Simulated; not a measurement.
# I2O2Br2, r2SCAN: a self-consistent calculation at fixed positions

Program: an electronic-structure code (development build), plane waves with its own PAW datasets. The cell is strained, with displaced atoms. It was generated, and needn't be a real material.

## Input

Lengths are in Å, energies in eV and positions fractional. Keys for the starting density, mixing and convergence are left out.

```yaml
crystal:
  lattice:
    - [4.054803, -0.029873, 0.014548]
    - [-0.026641, 3.79719, -0.121322]
    - [0.031076, -0.290587, 8.495266]
  atoms:
    - { symbol: I, position: [0.996509, 0.508131, 0.111773] }
    - { symbol: I, position: [0.502859, 0.007915, 0.88601] }
    - { symbol: O, position: [0.00389, 0.003092, 0.977326] }
    - { symbol: O, position: [0.494758, 0.503507, 0.024144] }
    - { symbol: Br, position: [0.998907, 0.998574, 0.334076] }
    - { symbol: Br, position: [0.509472, 0.498957, 0.664564] }
kpoints:
  mp_grid: { grid: [5, 5, 2], shift: [0.0, 0.5, 0.0] }
magnetization:
  spin_polarized: false
scf:
  occupations: { method: fermi_dirac }
  lower_state_search: "off"
hamiltonian:
  pseudopotentials: { kind: paw }
  xc: r2scan
basis:
  ecutwfc: 500
```

## Result

- Free energy: -21768.1456 eV per cell, -3628.0243 eV per atom (its zero depends on the PAW datasets)
- Energy extrapolated to zero smearing: -21768.1052 eV per cell
- Valence electrons: 60
- k-points at the start of the run: 26
- Spin: not polarised

Electrons near each atom are the smooth valence density's integral over a sphere (radii in Å: I 1.40, O 0.95, Br 1.40). The spheres may overlap, only waves up to 11 Å⁻¹ are summed, and the values aren't ionic charges.

| Atom | Electrons |
|---|---|
| I 1 | 15.19 |
| I 2 | 15.17 |
| O 3 | 5.71 |
| O 4 | 5.71 |
| Br 5 | 6.13 |
| Br 6 | 6.12 |

Long-wave Fourier components of the smooth valence density, as its integral over the cell times exp(-iG·r), in electrons:

| h k l | d, Å | Re | Im |
|---|---|---|---|
| 0 0 1 | 8.482 | 28.7 | 0.09 |
| 0 0 2 | 4.241 | 9.29 | -0.07 |
| 1 0 0 | 4.054 | 0.01 | 0.48 |
| 0 1 0 | 3.791 | 0.01 | 0.07 |
| 1 0 1 | 3.667 | -0.02 | -20.3 |
| 1 0 -1 | 3.649 | 0.29 | 20.1 |
| 0 1 -1 | 3.549 | -0.87 | -9.73 |
| 0 1 1 | 3.379 | 0.72 | 9.58 |
| 1 0 2 | 2.940 | 0.40 | -12.3 |
| 0 1 -2 | 2.924 | -1.25 | -26.4 |
| 1 0 -2 | 2.921 | 0.10 | 11.8 |
| 0 0 3 | 2.827 | 2.81 | -0.24 |
| 1 -1 0 | 2.788 | -5.49 | -0.94 |
| 1 1 0 | 2.750 | -5.47 | 0.67 |

This state isn't known to be the ground state.
